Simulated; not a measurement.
# Y2As4, r2SCAN: a self-consistent calculation at fixed positions

Program: an electronic-structure code (development build), plane waves with its own PAW datasets. The cell is a known structure type with other elements put in, at an estimated volume. It was generated, and needn't be a real material.

## Input

Lengths are in Å, energies in eV and positions fractional. Keys for the starting density, mixing and convergence are left out.

```yaml
crystal:
  lattice:
    - [0.0, 3.508551, 0.0]
    - [4.820005, -1.754275, 0.0]
    - [-0.798004, 1.754275, -7.152479]
  atoms:
    - { symbol: "Y", position: [0.8452, 0.3922, 0.7018] }
    - { symbol: "Y", position: [0.1548, 0.6078, 0.2982] }
    - { symbol: As, position: [0.1665, 0.2568, 0.9688] }
    - { symbol: As, position: [0.8785, 0.7432, 0.0312] }
    - { symbol: As, position: [0.5933, 0.8021, 0.6067] }
    - { symbol: As, position: [0.3979, 0.1979, 0.3933] }
kpoints:
  mp_grid: { grid: [6, 4, 3], shift: [0.0, 0.5, 0.5] }
magnetization:
  spin_polarized: false
scf:
  occupations: { method: gaussian, width: 0.0714 }
  lower_state_search: "off"
hamiltonian:
  pseudopotentials: { kind: paw }
  xc: r2scan
basis:
  ecutwfc: 500
```

## Result

- Free energy: -27180.0604 eV per cell, -4530.0101 eV per atom (its zero depends on the PAW datasets)
- Energy extrapolated to zero smearing: -27180.0568 eV per cell
- Valence electrons: 82
- k-points at the start of the run: 36
- Spin: not polarised

Electrons near each atom are the smooth valence density's integral over a sphere (radii in Å: Y 1.40, As 1.40). The spheres may overlap, only waves up to 11 Å⁻¹ are summed, and the values aren't ionic charges.

| Atom | Electrons |
|---|---|
| Y 1 | 9.16 |
| Y 2 | 9.16 |
| As 3 | 14.14 |
| As 4 | 14.14 |
| As 5 | 14.18 |
| As 6 | 14.18 |

Long-wave Fourier components of the smooth valence density, as its integral over the cell times exp(-iG·r), in electrons:

| h k l | d, Å | Re | Im |
|---|---|---|---|
| 0 0 1 | 7.152 | -0.19 | 0.00 |
| 0 1 0 | 4.790 | -5.25 | 0.00 |
| 0 1 -1 | 4.201 | -2.85 | 0.00 |
| 0 1 1 | 3.791 | -4.84 | 0.00 |
| 0 0 2 | 3.576 | 15.2 | 0.00 |
| 1 0 0 | 3.238 | 2.06 | -2.32 |
| 1 -1 1 | 3.238 | 2.06 | -2.32 |
| 1 0 1 | 3.184 | 10.9 | -2.07 |
| 1 -1 0 | 3.184 | 10.9 | -2.08 |
| 0 1 -2 | 3.031 | -15.2 | 0.00 |
| 1 0 -1 | 2.760 | 33.3 | -0.66 |
| 1 -1 2 | 2.760 | 33.3 | -0.66 |
| 0 1 2 | 2.724 | 27.9 | 0.00 |
| 1 0 2 | 2.663 | 22.9 | -2.10 |

This state isn't known to be the ground state.
